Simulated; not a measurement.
# Cs4Sn2Tl4, PBEsol: a self-consistent calculation at fixed positions

Program: an electronic-structure code (development build), plane waves with its own PAW datasets. The cell is a known structure type with other elements put in, then strained and with its atoms displaced. It was generated, and needn't be a real material.

## Input

Lengths are in Å, energies in eV and positions fractional. Keys for the starting density, mixing and convergence are left out.

```yaml
crystal:
  lattice:
    - [-0.003673, 0.023472, 7.056776]
    - [7.511595, -3.926859, 3.511464]
    - [7.510736, 3.918269, -3.519206]
  atoms:
    - { symbol: Cs, position: [0.342923, 0.007552, 0.697358] }
    - { symbol: Cs, position: [0.658842, 0.983229, 0.299302] }
    - { symbol: Cs, position: [0.153263, 0.699071, 0.012146] }
    - { symbol: Cs, position: [0.838057, 0.315416, 0.980477] }
    - { symbol: Sn, position: [0.242849, 0.499742, 0.499772] }
    - { symbol: Sn, position: [0.764665, 0.491202, 0.502759] }
    - { symbol: Tl, position: [0.316294, 0.770645, 0.414777] }
    - { symbol: Tl, position: [0.67875, 0.224884, 0.580496] }
    - { symbol: Tl, position: [0.175155, 0.427359, 0.767096] }
    - { symbol: Tl, position: [0.825672, 0.577447, 0.217702] }
kpoints:
  mp_grid: { grid: [4, 3, 3], shift: [0.5, 0.5, 0.0] }
magnetization:
  spin_polarized: false
scf:
  occupations: { method: fermi_dirac }
  lower_state_search: "off"
hamiltonian:
  pseudopotentials: { kind: paw }
  xc: pbesol
basis:
  ecutwfc: 420
```

## Result

- Free energy: -79424.5759 eV per cell, -7942.4576 eV per atom (its zero depends on the PAW datasets)
- Energy extrapolated to zero smearing: -79424.4609 eV per cell
- Valence electrons: 116
- k-points at the start of the run: 18
- Spin: not polarised

Electrons near each atom are the smooth valence density's integral over a sphere (radii in Å: Cs 1.40, Sn 1.40, Tl 1.40). The spheres may overlap, only waves up to 11 Å⁻¹ are summed, and the values aren't ionic charges.

| Atom | Electrons |
|---|---|
| Cs 1 | 6.69 |
| Cs 2 | 6.69 |
| Cs 3 | 6.69 |
| Cs 4 | 6.69 |
| Sn 5 | 12.56 |
| Sn 6 | 12.51 |
| Tl 7 | 11.42 |
| Tl 8 | 11.42 |
| Tl 9 | 11.49 |
| Tl 10 | 11.44 |

Long-wave Fourier components of the smooth valence density, as its integral over the cell times exp(-iG·r), in electrons:

| h k l | d, Å | Re | Im |
|---|---|---|---|
| 0 1 1 | 7.511 | 33.8 | 0.94 |
| 0 1 0 | 6.973 | -33.0 | 0.28 |
| 0 0 1 | 6.967 | -31.6 | 0.35 |
| 1 0 -1 | 6.390 | -1.20 | 1.11 |
| 1 1 0 | 6.385 | -0.73 | 0.54 |
| 1 0 0 | 5.271 | 2.35 | 0.02 |
| 1 1 -1 | 5.236 | -0.05 | -1.07 |
| 1 -1 -1 | 4.318 | 16.9 | -1.06 |
| 1 1 1 | 4.311 | -14.7 | -0.87 |
| 1 0 -2 | 4.295 | -14.3 | 1.18 |
| 1 2 0 | 4.295 | 14.8 | 0.21 |
| 0 2 1 | 4.227 | -25.4 | -0.03 |
| 0 1 2 | 4.222 | -27.0 | 0.14 |
| 1 -1 -2 | 4.086 | -0.38 | -0.98 |

This state isn't known to be the ground state.
